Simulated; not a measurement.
# Zr2Ge2Ce2, r2SCAN: a self-consistent calculation at fixed positions

Program: an electronic-structure code (development build), plane waves with its own PAW datasets. The cell is disordered. It was generated, and needn't be a real material.

## Input

Lengths are in Å, energies in eV and positions fractional. Keys for the starting density, mixing and convergence are left out.

```yaml
crystal:
  lattice:
    - [5.723999, -0.798464, -0.550203]
    - [0.517203, 5.394047, 0.671058]
    - [1.362298, 0.509256, 4.589232]
  atoms:
    - { symbol: Zr, position: [0.359124, 0.952905, 0.802102] }
    - { symbol: Zr, position: [0.555866, 0.233271, 0.184231] }
    - { symbol: Ge, position: [0.085434, 0.179519, 0.140548] }
    - { symbol: Ge, position: [0.363911, 0.724166, 0.373841] }
    - { symbol: Ce, position: [0.943884, 0.393333, 0.607847] }
    - { symbol: Ce, position: [0.818017, 0.784189, 0.022019] }
kpoints:
  mp_grid: { grid: [3, 4, 4], shift: [0.0, 0.0, 0.5] }
magnetization:
  spin_polarized: false
scf:
  occupations: { method: gaussian, width: 0.2335 }
  lower_state_search: standard
hamiltonian:
  pseudopotentials: { kind: paw }
  xc: r2scan
basis:
  ecutwfc: 500
```

## Result

- Free energy: -30174.8653 eV per cell, -5029.1442 eV per atom (its zero depends on the PAW datasets)
- Energy extrapolated to zero smearing: -30174.7222 eV per cell
- Valence electrons: 76
- k-points at the start of the run: 24
- Spin: not polarised

Electrons near each atom are the smooth valence density's integral over a sphere (radii in Å: Zr 1.40, Ge 1.40, Ce 1.40). The spheres may overlap, only waves up to 11 Å⁻¹ are summed, and the values aren't ionic charges.

| Atom | Electrons |
|---|---|
| Zr 1 | 10.20 |
| Zr 2 | 10.12 |
| Ge 3 | 13.23 |
| Ge 4 | 13.18 |
| Ce 5 | 9.49 |
| Ce 6 | 9.58 |

Long-wave Fourier components of the smooth valence density, as its integral over the cell times exp(-iG·r), in electrons:

| h k l | d, Å | Re | Im |
|---|---|---|---|
| 1 0 0 | 5.687 | -0.55 | -8.69 |
| 0 1 0 | 5.261 | 8.33 | -2.58 |
| 0 0 1 | 4.575 | 7.08 | -13.5 |
| 1 -1 0 | 4.075 | -7.82 | 4.26 |
| 0 1 1 | 4.012 | 7.06 | -6.39 |
| 1 0 1 | 3.959 | 1.72 | 9.06 |
| 1 1 0 | 3.679 | -0.87 | -17.7 |
| 1 1 1 | 3.431 | -5.76 | -5.80 |
| 1 0 -1 | 3.268 | 8.06 | 2.34 |
| 1 -1 -1 | 3.145 | 8.45 | 0.38 |
| 0 1 -1 | 3.076 | 14.5 | -7.84 |
| 1 -1 1 | 2.950 | 21.1 | -14.2 |
| 2 0 0 | 2.844 | 6.73 | 8.47 |
| 2 0 1 | 2.657 | -8.11 | -15.0 |

This state isn't known to be the ground state.
